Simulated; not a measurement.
# MnCl2, PBE: a self-consistent calculation at fixed positions

Program: an electronic-structure code (development build), plane waves with its own PAW datasets. The cell is a known structure type with other elements put in, at an estimated volume. It was generated, and needn't be a real material.

## Input

Lengths are in Å, energies in eV and positions fractional. Keys for the starting density, mixing and convergence are left out.

```yaml
crystal:
  lattice:
    - [3.643342, 0.0, 0.0]
    - [-1.821671, 3.155229, 0.0]
    - [0.0, 0.0, 5.90374]
  atoms:
    - { symbol: Mn, position: [0.0, 0.0, 0.0] }
    - { symbol: Cl, position: [0.33333, 0.66667, 0.25] }
    - { symbol: Cl, position: [0.66667, 0.33333, 0.75] }
kpoints:
  mp_grid: { grid: [6, 6, 3], shift: [0.0, 0.0, 0.5] }
magnetization:
  spin_polarized: false
scf:
  occupations: { method: fermi_dirac }
  lower_state_search: "off"
hamiltonian:
  pseudopotentials: { kind: paw }
  xc: pbe
basis:
  ecutwfc: 420
```

## Result

- Free energy: -6058.3848 eV per cell, -2019.4616 eV per atom (its zero depends on the PAW datasets)
- Energy extrapolated to zero smearing: -6058.2771 eV per cell
- Valence electrons: 29
- k-points at the start of the run: 17
- Spin: not polarised

Electrons near each atom are the smooth valence density's integral over a sphere (radii in Å: Mn 1.40, Cl 1.28). The spheres may overlap, only waves up to 11 Å⁻¹ are summed, and the values aren't ionic charges.

| Atom | Electrons |
|---|---|
| Mn 1 | 13.99 |
| Cl 2 | 6.15 |
| Cl 3 | 6.15 |

Long-wave Fourier components of the smooth valence density, as the integral over the cell of the density times exp(-iG·r), in electrons:

| h k l | d, Å | Re | Im |
|---|---|---|---|
| 0 0 1 | 5.904 | 13.3 | 0.00 |
| 0 1 0 | 3.155 | 6.94 | 0.00 |
| 1 0 0 | 3.155 | 6.94 | 0.00 |
| 1 -1 0 | 3.155 | 6.94 | 0.00 |
| 0 0 2 | 2.952 | 3.49 | 0.00 |
| 0 1 1 | 2.783 | 15.2 | 0.00 |
| 0 1 -1 | 2.783 | 4.50 | 0.00 |
| 1 0 1 | 2.783 | 4.50 | 0.00 |
| 1 0 -1 | 2.783 | 15.2 | 0.00 |
| 1 -1 1 | 2.783 | 15.2 | 0.00 |
| 1 -1 -1 | 2.783 | 4.50 | 0.00 |
| 0 1 2 | 2.156 | 9.87 | 0.00 |
| 0 1 -2 | 2.156 | 9.83 | 0.00 |
| 1 0 2 | 2.156 | 9.83 | 0.00 |

This state isn't known to be the ground state. Spin polarisation was switched off, and a magnetic state may lie much lower.
